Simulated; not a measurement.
# Hf3H3ISr2N, a composed functional: a self-consistent calculation at fixed positions

Program: an electronic-structure code (development build), plane waves with its own PAW datasets. The cell is a stack of two films. It was generated, and needn't be a real material.

## Input

Lengths are in Å, energies in eV and positions fractional. Keys for the starting density, mixing and convergence are left out.

```yaml
crystal:
  lattice:
    - [3.533061, -0.010151, -0.004793]
    - [1.775321, -3.117323, -0.004791]
    - [-0.021806, 0.012579, 16.163653]
  atoms:
    - { symbol: Hf, position: [0.705583, 0.207183, 0.031776] }
    - { symbol: Hf, position: [0.015049, 0.551303, 0.152091] }
    - { symbol: Hf, position: [0.396951, 0.869093, 0.296551] }
    - { symbol: H, position: [0.362371, 0.849183, 0.099276] }
    - { symbol: H, position: [0.691522, 0.188716, 0.213246] }
    - { symbol: H, position: [0.058458, 0.569541, 0.35964] }
    - { symbol: I, position: [0.642598, 0.120589, 0.607024] }
    - { symbol: Sr, position: [0.990772, 0.440178, 0.505902] }
    - { symbol: Sr, position: [0.287505, 0.779788, 0.703387] }
    - { symbol: "N", position: [0.96038, 0.420351, 0.897165] }
kpoints:
  mp_grid: { grid: [6, 6, 2], shift: [0.0, 0.5, 0.5] }
magnetization:
  spin_polarized: false
scf:
  occupations: { method: fermi_dirac }
  lower_state_search: "off"
hamiltonian:
  pseudopotentials: { kind: paw }
  xc: { exchange: r2scan, correlation: pbe }
total_charge: -2
basis:
  ecutwfc: 500
```

## Result

- Free energy: -62226.1439 eV per cell, -6222.6144 eV per atom (its zero depends on the PAW datasets)
- Energy extrapolated to zero smearing: -62226.0308 eV per cell
- Valence electrons: 125
- k-points at the start of the run: 36
- Spin: not polarised

Electrons near each atom are the smooth valence density's integral over a sphere (radii in Å: Hf 1.40, H 0.66, I 1.40, Sr 1.40, N 1.02). The spheres may overlap, only waves up to 11 Å⁻¹ are summed, and the values aren't ionic charges.

| Atom | Electrons |
|---|---|
| Hf 1 | 24.03 |
| Hf 2 | 24.40 |
| Hf 3 | 23.94 |
| H 4 | 0.67 |
| H 5 | 0.63 |
| H 6 | 0.64 |
| I 7 | 15.99 |
| Sr 8 | 8.71 |
| Sr 9 | 8.76 |
| N 10 | 4.36 |

Long-wave Fourier components of the smooth valence density, as its integral over the cell times exp(-iG·r), in electrons:

| h k l | d, Å | Re | Im |
|---|---|---|---|
| 0 0 1 | 16.164 | 11.4 | -29.8 |
| 0 0 2 | 8.082 | -0.42 | -35.4 |
| 0 0 3 | 5.388 | 16.8 | 8.19 |
| 0 0 4 | 4.041 | -1.15 | -19.1 |
| 0 0 5 | 3.233 | -10.3 | -0.18 |
| 0 1 0 | 3.112 | 0.66 | -4.11 |
| 1 1 0 | 3.080 | -4.47 | 3.20 |
| 1 0 0 | 3.065 | -0.62 | 9.12 |
| 0 1 -1 | 3.057 | -26.4 | -17.2 |
| 0 1 1 | 3.055 | 2.52 | -7.52 |
| 1 1 -1 | 3.027 | 18.3 | -4.60 |
| 1 1 1 | 3.024 | -4.78 | 24.6 |
| 1 0 -1 | 3.012 | 20.9 | 16.8 |
| 1 0 1 | 3.010 | 2.85 | 11.0 |

This state isn't known to be the ground state.
